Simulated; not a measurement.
# Si2LuRh2, PBE: a self-consistent calculation at fixed positions

Program: an electronic-structure code (development build), plane waves with its own PAW datasets. The cell matches entry 1521572 of the Crystallography Open Database, at 1.013 times its volume per atom.

## Input

Lengths are in Å, energies in eV and positions fractional. Keys for the starting density, mixing and convergence are left out.

```yaml
crystal:
  lattice:
    - [0.0, 4.022825, 0.0]
    - [4.022825, 0.0, 0.0]
    - [2.011413, 2.011413, -4.936875]
  atoms:
    - { symbol: Si, position: [0.362, 0.362, 0.276] }
    - { symbol: Si, position: [0.638, 0.638, 0.724] }
    - { symbol: Lu, position: [0.0, 0.0, 0.0] }
    - { symbol: Rh, position: [0.75, 0.25, 0.5] }
    - { symbol: Rh, position: [0.25, 0.75, 0.5] }
kpoints:
  mp_grid: { grid: [5, 5, 4], shift: [0.5, 0.5, 0.5] }
magnetization:
  spin_polarized: false
scf:
  occupations: { method: fermi_dirac }
  lower_state_search: "off"
hamiltonian:
  pseudopotentials: { kind: paw }
  xc: pbe
basis:
  ecutwfc: 420
```

## Result

- Free energy: -28814.6149 eV per cell, -5762.9230 eV per atom (its zero depends on the PAW datasets)
- Energy extrapolated to zero smearing: -28814.5690 eV per cell
- Valence electrons: 67
- k-points at the start of the run: 30
- Spin: not polarised

Electrons near each atom are the smooth valence density's integral over a sphere (radii in Å: Si 1.40, Lu 1.40, Rh 1.40). The spheres may overlap, only waves up to 11 Å⁻¹ are summed, and the values aren't ionic charges.

| Atom | Electrons |
|---|---|
| Si 1 | 4.13 |
| Si 2 | 4.13 |
| Lu 3 | 22.79 |
| Rh 4 | 16.82 |
| Rh 5 | 16.82 |

Long-wave Fourier components of the smooth valence density, as its integral over the cell times exp(-iG·r), in electrons:

| h k l | d, Å | Re | Im |
|---|---|---|---|
| 0 0 1 | 4.937 | -7.95 | 0.00 |
| 0 1 0 | 3.725 | 16.9 | 0.00 |
| 0 1 1 | 3.725 | 16.9 | 0.00 |
| 1 0 0 | 3.725 | 16.9 | 0.00 |
| 1 0 1 | 3.725 | 16.9 | 0.00 |
| 1 1 1 | 2.845 | -2.10 | 0.00 |
| 1 -1 0 | 2.845 | -2.10 | 0.00 |
| 0 1 2 | 2.547 | 16.5 | 0.00 |
| 1 0 2 | 2.547 | 16.5 | 0.00 |
| 0 1 -1 | 2.547 | 16.5 | 0.00 |
| 1 0 -1 | 2.547 | 16.5 | 0.00 |
| 0 0 2 | 2.468 | 31.6 | 0.00 |
| 1 1 0 | 2.465 | 32.5 | 0.00 |
| 1 1 2 | 2.465 | 32.5 | 0.00 |

This state isn't known to be the ground state.
